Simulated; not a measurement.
# Bi2YIH4, PBE: a self-consistent calculation at fixed positions

Program: an electronic-structure code (development build), plane waves with its own PAW datasets. The cell is a known structure type with other elements put in, at an estimated volume. It was generated, and needn't be a real material.

## Input

Lengths are in Å, energies in eV and positions fractional. Keys for the starting density, mixing and convergence are left out.

```yaml
crystal:
  lattice:
    - [3.88844, 0.0, 0.0]
    - [0.0, 3.88844, 0.0]
    - [0.0, 0.0, 9.529307]
  atoms:
    - { symbol: Bi, position: [0.5, 0.5, 0.7414] }
    - { symbol: Bi, position: [0.5, 0.5, 0.2586] }
    - { symbol: "Y", position: [0.0, 0.0, 0.0] }
    - { symbol: I, position: [0.0, 0.0, 0.5] }
    - { symbol: H, position: [0.5, 0.0, 0.858] }
    - { symbol: H, position: [0.0, 0.5, 0.858] }
    - { symbol: H, position: [0.5, 0.0, 0.142] }
    - { symbol: H, position: [0.0, 0.5, 0.142] }
kpoints:
  mp_grid: { grid: [5, 5, 2], shift: [0.5, 0.5, 0.5] }
magnetization:
  spin_polarized: false
scf:
  occupations: { method: fermi_dirac }
  lower_state_search: "off"
hamiltonian:
  pseudopotentials: { kind: paw }
  xc: pbe
basis:
  ecutwfc: 420
```

## Result

- Free energy: -36217.8460 eV per cell, -4527.2307 eV per atom (its zero depends on the PAW datasets)
- Energy extrapolated to zero smearing: -36217.8061 eV per cell
- Valence electrons: 62
- k-points at the start of the run: 6
- Spin: not polarised

Electrons near each atom are the smooth valence density's integral over a sphere (radii in Å: Bi 1.40, Y 1.40, I 1.40, H 0.66). The spheres may overlap, only waves up to 11 Å⁻¹ are summed, and the values aren't ionic charges.

| Atom | Electrons |
|---|---|
| Bi 1 | 12.72 |
| Bi 2 | 12.72 |
| Y 3 | 8.82 |
| I 4 | 15.07 |
| H 5 | 0.63 |
| H 6 | 0.63 |
| H 7 | 0.63 |
| H 8 | 0.63 |

Long-wave Fourier components of the smooth valence density, as its integral over the cell times exp(-iG·r), in electrons:

| h k l | d, Å | Re | Im |
|---|---|---|---|
| 0 0 1 | 9.529 | -5.11 | 0.00 |
| 0 0 2 | 4.765 | -1.62 | 0.00 |
| 0 1 0 | 3.888 | -0.95 | 0.00 |
| 1 0 0 | 3.888 | -0.95 | 0.00 |
| 0 1 1 | 3.600 | -4.45 | 0.00 |
| 0 1 -1 | 3.600 | -4.45 | 0.00 |
| 1 0 1 | 3.600 | -4.45 | 0.00 |
| 1 0 -1 | 3.600 | -4.45 | 0.00 |
| 0 0 3 | 3.176 | -4.91 | 0.00 |
| 0 1 2 | 3.013 | 31.1 | 0.00 |
| 0 1 -2 | 3.013 | 31.1 | 0.00 |
| 1 0 2 | 3.013 | 31.1 | 0.00 |
| 1 0 -2 | 3.013 | 31.1 | 0.00 |
| 1 1 0 | 2.749 | 25.7 | 0.00 |

This state isn't known to be the ground state.
